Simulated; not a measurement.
# Sr2F2Pt2S4, r2SCAN: a self-consistent calculation at fixed positions

Program: an electronic-structure code (development build), plane waves with its own PAW datasets. The cell is a known structure type with other elements put in, at an estimated volume. It was generated, and needn't be a real material.

## Input

Lengths are in Å, energies in eV and positions fractional. Keys for the starting density, mixing and convergence are left out.

```yaml
crystal:
  lattice:
    - [3.900166, 0.0, 0.0]
    - [0.0, 3.900166, 0.0]
    - [0.0, 0.0, 13.20836]
  atoms:
    - { symbol: Sr, position: [0.25, 0.25, 0.1025] }
    - { symbol: Sr, position: [0.75, 0.75, 0.8975] }
    - { symbol: F, position: [0.75, 0.25, 0.0] }
    - { symbol: F, position: [0.25, 0.75, 0.0] }
    - { symbol: Pt, position: [0.25, 0.25, 0.6286] }
    - { symbol: Pt, position: [0.75, 0.75, 0.3714] }
    - { symbol: S, position: [0.25, 0.25, 0.379] }
    - { symbol: S, position: [0.75, 0.75, 0.621] }
    - { symbol: S, position: [0.25, 0.25, 0.811] }
    - { symbol: S, position: [0.75, 0.75, 0.189] }
kpoints:
  mp_grid: { grid: [5, 5, 2], shift: [0.5, 0.5, 0.5] }
magnetization:
  spin_polarized: false
scf:
  occupations: { method: gaussian, width: 0.1012 }
  lower_state_search: "off"
hamiltonian:
  pseudopotentials: { kind: paw }
  xc: r2scan
basis:
  ecutwfc: 500
```

## Result

- Free energy: -37435.3205 eV per cell, -3743.5320 eV per atom (its zero depends on the PAW datasets)
- Energy extrapolated to zero smearing: -37435.3089 eV per cell
- Valence electrons: 94
- k-points at the start of the run: 6
- Spin: not polarised

Electrons near each atom are the smooth valence density's integral over a sphere (radii in Å: Sr 1.40, F 0.96, Pt 1.40, S 1.32). The spheres may overlap, only waves up to 11 Å⁻¹ are summed, and the values aren't ionic charges.

| Atom | Electrons |
|---|---|
| Sr 1 | 8.15 |
| Sr 2 | 8.15 |
| F 3 | 6.80 |
| F 4 | 6.80 |
| Pt 5 | 16.59 |
| Pt 6 | 16.59 |
| S 7 | 5.01 |
| S 8 | 5.01 |
| S 9 | 5.33 |
| S 10 | 5.33 |

Long-wave Fourier components of the smooth valence density, as its integral over the cell times exp(-iG·r), in electrons:

| h k l | d, Å | Re | Im |
|---|---|---|---|
| 0 0 1 | 13.208 | 0.88 | 0.00 |
| 0 0 2 | 6.604 | 9.57 | 0.00 |
| 0 0 3 | 4.403 | 26.5 | 0.00 |
| 0 1 1 | 3.740 | 13.3 | 0.00 |
| 0 1 -1 | 3.740 | -13.3 | 0.00 |
| 1 0 1 | 3.740 | 13.3 | 0.00 |
| 1 0 -1 | 3.740 | -13.3 | 0.00 |
| 0 1 2 | 3.358 | -23.4 | 0.00 |
| 0 1 -2 | 3.358 | 23.4 | 0.00 |
| 1 0 2 | 3.358 | -23.4 | 0.00 |
| 1 0 -2 | 3.358 | 23.4 | 0.00 |
| 0 0 4 | 3.302 | -26.1 | 0.00 |
| 0 1 3 | 2.919 | -0.41 | 0.00 |
| 0 1 -3 | 2.919 | 0.41 | 0.00 |

This state isn't known to be the ground state.
